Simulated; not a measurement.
# Be8C2, PBE0: a self-consistent calculation at fixed positions

Program: an electronic-structure code (development build), plane waves with its own PAW datasets. The cell is a known structure type with other elements put in, then strained and with its atoms displaced. It was generated, and needn't be a real material.

## Input

Lengths are in Å, energies in eV and positions fractional. Keys for the starting density, mixing and convergence are left out.

```yaml
crystal:
  lattice:
    - [3.319179, -0.028023, 0.030345]
    - [-0.028023, 3.297204, -0.020366]
    - [0.0635, -0.042617, 7.009943]
  atoms:
    - { symbol: Be, position: [0.008712, 0.024701, 0.037586] }
    - { symbol: Be, position: [0.474093, 0.393717, 0.963974] }
    - { symbol: Be, position: [0.092565, 0.512412, 0.499229] }
    - { symbol: Be, position: [0.51011, 0.974085, 0.518614] }
    - { symbol: C, position: [0.93457, 0.488701, 0.155112] }
    - { symbol: C, position: [0.531176, 0.120846, 0.822269] }
    - { symbol: Be, position: [0.02636, 0.04697, 0.305364] }
    - { symbol: Be, position: [0.466306, 0.545247, 0.301685] }
    - { symbol: Be, position: [0.470368, 0.483184, 0.712599] }
    - { symbol: Be, position: [0.039116, 0.990899, 0.698583] }
kpoints:
  mp_grid: { grid: [3, 3, 2], shift: [0, 0, 0] }
magnetization:
  spin_polarized: false
scf:
  occupations: { method: fermi_dirac }
hamiltonian:
  pseudopotentials: { kind: paw }
  xc: pbe0
basis:
  ecutwfc: 420
```

## Result

The hybrid ran on the mesh above. Its free energy and density were then corrected to a 5×6×3 mesh, by adding the change that a PBE run showed between the two meshes.

- Free energy: -1237.6087 eV per cell, -123.7609 eV per atom (its zero depends on the PAW datasets)
- Valence electrons: 24
- k-points at the start of the run: 10
- Spin: not polarised

Electrons near each atom are the smooth valence density's integral over a sphere (radii in Å: Be 1.31, C 1.06). The spheres may overlap, only waves up to 11 Å⁻¹ are summed, and the values aren't ionic charges.

| Atom | Electrons |
|---|---|
| Be 1 | 2.59 |
| Be 2 | 3.55 |
| Be 3 | 2.66 |
| Be 4 | 2.57 |
| C 5 | 3.93 |
| C 6 | 4.33 |
| Be 7 | 2.65 |
| Be 8 | 2.60 |
| Be 9 | 3.52 |
| Be 10 | 2.64 |

Long-wave Fourier components of the smooth valence density, as its integral over the cell times exp(-iG·r), in electrons:

| h k l | d, Å | Re | Im |
|---|---|---|---|
| 0 0 1 | 7.009 | 1.49 | 0.52 |
| 0 0 2 | 3.504 | -2.23 | -0.33 |
| 1 0 0 | 3.318 | -0.43 | 0.28 |
| 0 1 0 | 3.297 | -0.68 | -2.58 |
| 1 0 1 | 3.020 | 0.64 | -3.10 |
| 0 1 -1 | 2.997 | -2.03 | -4.83 |
| 1 0 -1 | 2.978 | -0.27 | 5.61 |
| 0 1 1 | 2.969 | 1.01 | 1.63 |
| 1 0 2 | 2.432 | 0.91 | -4.04 |
| 0 1 -2 | 2.416 | -1.13 | -1.70 |
| 1 0 -2 | 2.388 | 0.13 | 2.91 |
| 0 1 2 | 2.387 | 1.05 | 3.19 |
| 1 -1 0 | 2.359 | -2.22 | -1.43 |
| 0 0 3 | 2.336 | -2.81 | -0.72 |

This state isn't known to be the ground state.
